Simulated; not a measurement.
# LiBa2OsO6, PBE: a self-consistent calculation at fixed positions

Program: an electronic-structure code (development build), plane waves with its own PAW datasets. The cell is strained, with displaced atoms. It was generated, and needn't be a real material.

## Input

Lengths are in Å, energies in eV and positions fractional. Keys for the starting density, mixing and convergence are left out.

```yaml
crystal:
  lattice:
    - [0.042838, 4.092041, 3.977892]
    - [4.104745, -0.055372, 4.076102]
    - [3.989423, 4.074928, 0.05995]
  atoms:
    - { symbol: Li, position: [0.479671, 0.470305, 0.49865] }
    - { symbol: Ba, position: [0.254862, 0.222044, 0.262716] }
    - { symbol: Ba, position: [0.747962, 0.719006, 0.753413] }
    - { symbol: Os, position: [0.017383, 0.03789, 0.949508] }
    - { symbol: O, position: [0.803251, 0.206314, 0.226108] }
    - { symbol: O, position: [0.257992, 0.747298, 0.265919] }
    - { symbol: O, position: [0.196882, 0.73159, 0.794196] }
    - { symbol: O, position: [0.74991, 0.240583, 0.797899] }
    - { symbol: O, position: [0.183456, 0.260925, 0.788725] }
    - { symbol: O, position: [0.764223, 0.791924, 0.232496] }
kpoints:
  mp_grid: { grid: [4, 4, 4], shift: [0.5, 0.0, 0.0] }
magnetization:
  spin_polarized: false
scf:
  occupations: { method: gaussian, width: 0.1927 }
  lower_state_search: "off"
hamiltonian:
  pseudopotentials: { kind: paw }
  xc: pbe
basis:
  ecutwfc: 420
```

## Result

- Free energy: -26894.3868 eV per cell, -2689.4387 eV per atom (its zero depends on the PAW datasets)
- Energy extrapolated to zero smearing: -26894.3434 eV per cell
- Valence electrons: 75
- k-points at the start of the run: 32
- Spin: not polarised

Electrons near each atom are the smooth valence density's integral over a sphere (radii in Å: Li 1.40, Ba 1.40, Os 1.40, O 0.95). The spheres may overlap, only waves up to 11 Å⁻¹ are summed, and the values aren't ionic charges.

| Atom | Electrons |
|---|---|
| Li 1 | 3.23 |
| Ba 2 | 7.43 |
| Ba 3 | 7.44 |
| Os 4 | 17.01 |
| O 5 | 5.78 |
| O 6 | 5.59 |
| O 7 | 5.63 |
| O 8 | 5.82 |
| O 9 | 6.08 |
| O 10 | 5.64 |

Long-wave Fourier components of the smooth valence density, as its integral over the cell times exp(-iG·r), in electrons:

| h k l | d, Å | Re | Im |
|---|---|---|---|
| 0 1 0 | 4.773 | 11.5 | -2.93 |
| 1 1 1 | 4.689 | 12.6 | -1.24 |
| 1 0 0 | 4.619 | 15.3 | -1.09 |
| 0 0 1 | 4.593 | 13.9 | 2.86 |
| 1 0 1 | 4.111 | 12.7 | 5.98 |
| 0 1 1 | 4.023 | 13.0 | -5.48 |
| 1 1 0 | 3.995 | 12.7 | -2.86 |
| 1 -1 0 | 2.901 | 8.05 | 4.75 |
| 1 2 1 | 2.892 | 8.09 | -1.55 |
| 0 1 -1 | 2.878 | 6.62 | -1.68 |
| 2 1 1 | 2.852 | 7.65 | 2.51 |
| 1 1 2 | 2.850 | 7.92 | 4.94 |
| 1 0 -1 | 2.780 | 8.53 | -3.69 |
| 1 -1 1 | 2.495 | 5.51 | 3.11 |

This state isn't known to be the ground state.
